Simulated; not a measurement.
# PbCoO3, HSE06: a self-consistent calculation at fixed positions

Program: an electronic-structure code (development build), plane waves with its own PAW datasets. The cell is a known structure type with other elements put in, at an estimated volume. It was generated, and needn't be a real material.

## Input

Lengths are in Å, energies in eV and positions fractional. Keys for the starting density, mixing and convergence are left out.

```yaml
crystal:
  lattice:
    - [3.85166029, 0.0, 0.0]
    - [0.0, 3.85166029, 0.0]
    - [0.0, 0.0, 4.02984812]
  atoms:
    - { symbol: Pb, position: [0.0, 0.0, 0.0] }
    - { symbol: Co, position: [0.5, 0.5, 0.5325], spin: 3.0 }
    - { symbol: O, position: [0.5, 0.5, 0.096] }
    - { symbol: O, position: [0.5, 0.0, 0.596] }
    - { symbol: O, position: [0.0, 0.5, 0.596] }
kpoints:
  mp_grid: { grid: [5, 5, 5], shift: [0, 0, 0] }
magnetization:
  spin_polarized: true
scf:
  occupations: { method: fermi_dirac }
hamiltonian:
  pseudopotentials: { kind: paw }
  xc: hse06
basis:
  ecutwfc: 420
```

## Result

- Free energy: -18732.0750 eV per cell, -3746.4150 eV per atom (its zero depends on the PAW datasets)
- Energy extrapolated to zero smearing: -18732.0529 eV per cell
- Valence electrons: 49
- k-points at the start of the run: 18
- Spin: collinear
- Total spin moment of the cell: about 3.3 μB

Electrons near each atom are the smooth valence density's integral over a sphere (radii in Å: Pb 1.40, Co 1.39, O 0.95). The spheres may overlap, only waves up to 11 Å⁻¹ are summed, and the values aren't ionic charges. The spin moments are the program's own, from other spheres that don't overlap.

| Atom | Electrons | Spin moment, μB |
|---|---|---|
| Pb 1 | 11.75 | 0.03 |
| Co 2 | 17.41 | 2.55 |
| O 3 | 5.65 | 0.39 |
| O 4 | 5.67 | 0.02 |
| O 5 | 5.67 | 0.02 |

Long-wave Fourier components of the smooth valence density, as the integral over the cell of the density times exp(-iG·r), in electrons:

| h k l | d, Å | Re | Im |
|---|---|---|---|
| 0 0 1 | 4.030 | -8.41 | 5.68 |
| 0 1 0 | 3.852 | -9.45 | 0.00 |
| 1 0 0 | 3.852 | -9.45 | 0.00 |
| 0 1 1 | 2.784 | 15.0 | 0.03 |
| 0 1 -1 | 2.784 | 15.0 | -0.03 |
| 1 0 1 | 2.784 | 15.0 | 0.03 |
| 1 0 -1 | 2.784 | 15.0 | -0.03 |
| 1 1 0 | 2.724 | 14.1 | 0.00 |
| 1 -1 0 | 2.724 | 14.1 | 0.00 |
| 1 1 1 | 2.256 | 3.75 | -3.94 |
| 1 1 -1 | 2.256 | 3.75 | 3.94 |
| 1 -1 1 | 2.256 | 3.75 | -3.94 |
| 1 -1 -1 | 2.256 | 3.75 | 3.94 |
| 0 0 2 | 2.015 | 16.4 | -12.3 |

This state isn't known to be the ground state. A hybrid can settle in a wrong state on a partly filled d or f shell, so these values are doubtful.
